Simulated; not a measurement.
# F12Ag2Pd2, PBE: a self-consistent calculation at fixed positions

Program: an electronic-structure code (development build), plane waves with its own PAW datasets. The cell is a slab in vacuum. It was generated, and needn't be a real material.

## Input

Lengths are in Å, energies in eV and positions fractional. Keys for the starting density, mixing and convergence are left out.

```yaml
crystal:
  lattice:
    - [4.95366, 0.0, 0.0]
    - [-2.205071, -9.624922, 0.0]
    - [0.0, 0.0, 20.68302353]
  atoms:
    - { symbol: F, position: [0.953968, 0.186502, 0.57640305] }
    - { symbol: F, position: [0.157996, 0.918995, 0.59667076] }
    - { symbol: F, position: [0.845421, 0.379039, 0.47464218] }
    - { symbol: F, position: [0.788401, 0.668106, 0.48332131] }
    - { symbol: Ag, position: [0.294878, 0.522968, 0.4798602] }
    - { symbol: F, position: [0.395648, 0.419151, 0.56112286] }
    - { symbol: F, position: [0.235547, 0.640912, 0.40332925] }
    - { symbol: Ag, position: [0.581263, 0.061597, 0.58741887] }
    - { symbol: F, position: [0.37741, 0.369072, 0.4161329] }
    - { symbol: F, position: [0.226592, 0.672097, 0.54650257] }
    - { symbol: F, position: [0.892073, 0.140721, 0.43476105] }
    - { symbol: F, position: [0.711109, 0.893084, 0.52893067] }
    - { symbol: F, position: [0.431541, 0.159854, 0.48686043] }
    - { symbol: F, position: [0.175147, 0.881585, 0.46916344] }
    - { symbol: Pd, position: [0.635299, 0.252534, 0.42129259] }
    - { symbol: Pd, position: [0.981794, 0.789593, 0.54502606] }
kpoints:
  mp_grid: { grid: [4, 2, 1], shift: [0.0, 0.5, 0.0] }
magnetization:
  spin_polarized: false
scf:
  occupations: { method: fermi_dirac }
hamiltonian:
  pseudopotentials: { kind: paw }
  xc: pbe
basis:
  ecutwfc: 420
```

## Result

- Free energy: -38806.5445 eV per cell, -2425.4090 eV per atom (its zero depends on the PAW datasets)
- Energy extrapolated to zero smearing: -38806.3649 eV per cell
- Valence electrons: 158
- k-points at the start of the run: 4
- Spin: not polarised

Electrons near each atom are the smooth valence density's integral over a sphere (radii in Å: F 0.96, Ag 1.40, Pd 1.40). The spheres may overlap, only waves up to 11 Å⁻¹ are summed, and the values aren't ionic charges.

| Atom | Electrons |
|---|---|
| F 1 | 6.57 |
| F 2 | 6.80 |
| F 3 | 6.68 |
| F 4 | 6.68 |
| Ag 5 | 17.91 |
| F 6 | 6.54 |
| F 7 | 6.55 |
| Ag 8 | 17.81 |
| F 9 | 6.69 |
| F 10 | 6.72 |
| F 11 | 6.63 |
| F 12 | 6.67 |
| F 13 | 6.66 |
| F 14 | 6.54 |
| Pd 15 | 17.99 |
| Pd 16 | 18.41 |

Long-wave Fourier components of the smooth valence density, as its integral over the cell times exp(-iG·r), in electrons:

| h k l | d, Å | Re | Im |
|---|---|---|---|
| 0 0 1 | 20.683 | -145 | 2.98 |
| 0 0 2 | 10.341 | 110 | -4.80 |
| 0 1 0 | 9.625 | 3.21 | -5.57 |
| 0 1 1 | 8.726 | -10.8 | 20.5 |
| 0 1 -1 | 8.726 | 8.91 | -14.3 |
| 0 1 2 | 7.046 | 13.3 | -25.5 |
| 0 1 -2 | 7.046 | -23.0 | 32.6 |
| 0 0 3 | 6.894 | -63.7 | 4.74 |
| 0 1 3 | 5.605 | -11.6 | 19.4 |
| 0 1 -3 | 5.605 | 35.7 | -43.7 |
| 0 0 4 | 5.171 | 18.7 | -2.77 |
| 1 0 0 | 4.829 | -5.93 | -6.05 |
| 0 2 0 | 4.812 | -9.05 | -5.49 |
| 1 -1 0 | 4.763 | -17.8 | -5.21 |

This state isn't known to be the ground state.
